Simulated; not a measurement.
# O8Ta2I2, PBE with spin-orbit coupling: a self-consistent calculation at fixed positions

Program: an electronic-structure code (development build), plane waves with its own PAW datasets. The cell is a known structure type with other elements put in, at an estimated volume. It was generated, and needn't be a real material.

## Input

Lengths are in Å, energies in eV and positions fractional. Keys for the starting density, mixing and convergence are left out.

```yaml
crystal:
  lattice:
    - [0.0, 5.353578, 0.0]
    - [5.353578, 0.0, 0.0]
    - [2.676789, 2.676789, -5.990056]
  atoms:
    - { symbol: O, position: [0.18, 0.25, 0.9] }
    - { symbol: O, position: [0.75, 0.92, 0.4] }
    - { symbol: O, position: [0.42, 0.85, 0.9] }
    - { symbol: O, position: [0.35, 0.68, 0.4] }
    - { symbol: O, position: [0.82, 0.75, 0.1] }
    - { symbol: O, position: [0.25, 0.08, 0.6] }
    - { symbol: O, position: [0.58, 0.15, 0.1] }
    - { symbol: O, position: [0.65, 0.32, 0.6] }
    - { symbol: Ta, position: [0.125, 0.375, 0.25] }
    - { symbol: Ta, position: [0.875, 0.625, 0.75] }
    - { symbol: I, position: [0.375, 0.125, 0.75] }
    - { symbol: I, position: [0.625, 0.875, 0.25] }
kpoints:
  mp_grid: { grid: [4, 4, 3], shift: [0.5, 0.5, 0.5] }
magnetization:
  noncollinear: true
  spin_orbit: true
scf:
  occupations: { method: gaussian, width: 0.0326 }
hamiltonian:
  pseudopotentials: { kind: paw_fr }
  xc: pbe
basis:
  ecutwfc: 420
```

## Result

- Free energy: -39433.8042 eV per cell, -3286.1503 eV per atom (its zero depends on the PAW datasets)
- Energy extrapolated to zero smearing: -39433.8022 eV per cell
- Valence electrons: 108
- k-points at the start of the run: 24
- Spin: spinor wavefunctions, with every site's spin moment under 0.01 μB

Electrons near each atom are the smooth valence density's integral over a sphere (radii in Å: O 0.95, Ta 1.40, I 1.40). The spheres may overlap, only waves up to 11 Å⁻¹ are summed, and the values aren't ionic charges.

| Atom | Electrons |
|---|---|
| O 1 | 6.15 |
| O 2 | 6.15 |
| O 3 | 6.15 |
| O 4 | 6.15 |
| O 5 | 6.15 |
| O 6 | 6.15 |
| O 7 | 6.15 |
| O 8 | 6.15 |
| Ta 9 | 10.67 |
| Ta 10 | 10.67 |
| I 11 | 20.73 |
| I 12 | 20.73 |

Long-wave Fourier components of the smooth valence density, as its integral over the cell times exp(-iG·r), in electrons:

| h k l | d, Å | Re | Im |
|---|---|---|---|
| 0 1 0 | 4.888 | 16.3 | 0.00 |
| 0 1 1 | 4.888 | 16.3 | 0.00 |
| 1 0 0 | 4.888 | -16.3 | 0.00 |
| 1 0 1 | 4.888 | 16.3 | 0.00 |
| 0 1 2 | 3.201 | -12.4 | 0.00 |
| 0 1 -1 | 3.201 | -12.4 | 0.00 |
| 1 0 2 | 3.201 | 12.4 | 0.00 |
| 1 0 -1 | 3.201 | -12.4 | 0.00 |
| 1 1 0 | 3.200 | -39.5 | 0.00 |
| 1 1 2 | 3.200 | 39.5 | 0.00 |
| 1 -1 1 | 3.200 | 39.5 | 0.00 |
| 1 -1 -1 | 3.200 | -39.5 | 0.00 |
| 0 0 2 | 2.995 | -21.6 | 0.00 |
| 0 2 1 | 2.677 | 17.0 | 0.00 |

A later search on this cell and these settings reached a state 89 meV per atom lower, so the state above isn't the ground state.
